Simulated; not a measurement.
# Cd2Sb2CaMgPbLi2, PBEsol: a self-consistent calculation at fixed positions

Program: an electronic-structure code (development build), plane waves with its own PAW datasets. The cell is a stack of two films. It was generated, and needn't be a real material.

## Input

Lengths are in Å, energies in eV and positions fractional. Keys for the starting density, mixing and convergence are left out.

```yaml
crystal:
  lattice:
    - [4.673336, -0.00927, -0.010791]
    - [0.014113, -7.060916, 0.010989]
    - [-0.015578, -0.01042, 6.716217]
  atoms:
    - { symbol: Cd, position: [0.603338, 0.976708, 0.313089] }
    - { symbol: Cd, position: [0.124754, 0.693577, 0.507036] }
    - { symbol: Sb, position: [0.647817, 0.595259, 0.303434] }
    - { symbol: Sb, position: [0.124243, 0.107196, 0.512664] }
    - { symbol: Ca, position: [0.11161, 0.358266, 0.111726] }
    - { symbol: Mg, position: [0.463441, 0.400435, 0.846722] }
    - { symbol: Pb, position: [0.537271, 0.872282, 0.817954] }
    - { symbol: Li, position: [0.967424, 0.630855, 0.835931] }
    - { symbol: Li, position: [0.966348, 0.148348, 0.797729] }
kpoints:
  mp_grid: { grid: [4, 3, 3], shift: [0.5, 0.0, 0.0] }
magnetization:
  spin_polarized: false
scf:
  occupations: { method: fermi_dirac }
  lower_state_search: "off"
hamiltonian:
  pseudopotentials: { kind: paw }
  xc: pbesol
basis:
  ecutwfc: 420
```

## Result

- Free energy: -45048.4663 eV per cell, -5005.3851 eV per atom (its zero depends on the PAW datasets)
- Energy extrapolated to zero smearing: -45048.3966 eV per cell
- Valence electrons: 110
- k-points at the start of the run: 18
- Spin: not polarised

Electrons near each atom are the smooth valence density's integral over a sphere (radii in Å: Cd 1.40, Sb 1.40, Ca 1.40, Mg 1.40, Pb 1.40, Li 1.40). The spheres may overlap, only waves up to 11 Å⁻¹ are summed, and the values aren't ionic charges.

| Atom | Electrons |
|---|---|
| Cd 1 | 18.78 |
| Cd 2 | 18.83 |
| Sb 3 | 13.20 |
| Sb 4 | 13.26 |
| Ca 5 | 8.58 |
| Mg 6 | 8.94 |
| Pb 7 | 12.01 |
| Li 8 | 2.90 |
| Li 9 | 3.30 |

Long-wave Fourier components of the smooth valence density, as its integral over the cell times exp(-iG·r), in electrons:

| h k l | d, Å | Re | Im |
|---|---|---|---|
| 0 1 0 | 7.061 | 6.63 | 15.6 |
| 0 0 1 | 6.716 | -24.0 | -9.80 |
| 0 1 1 | 4.874 | -9.46 | -16.8 |
| 0 1 -1 | 4.859 | -13.7 | -13.9 |
| 1 0 0 | 4.673 | -8.22 | -3.88 |
| 1 1 0 | 3.904 | -15.0 | -0.33 |
| 1 -1 0 | 3.890 | -1.82 | 11.9 |
| 1 0 -1 | 3.844 | -28.0 | 4.33 |
| 1 0 1 | 3.828 | -0.50 | 13.4 |
| 0 2 0 | 3.530 | 8.89 | -6.38 |
| 1 1 -1 | 3.378 | -3.92 | -15.4 |
| 1 -1 -1 | 3.374 | 0.01 | 7.37 |
| 1 1 1 | 3.372 | -11.0 | 10.8 |
| 0 0 2 | 3.358 | -3.49 | 23.6 |

This state isn't known to be the ground state.
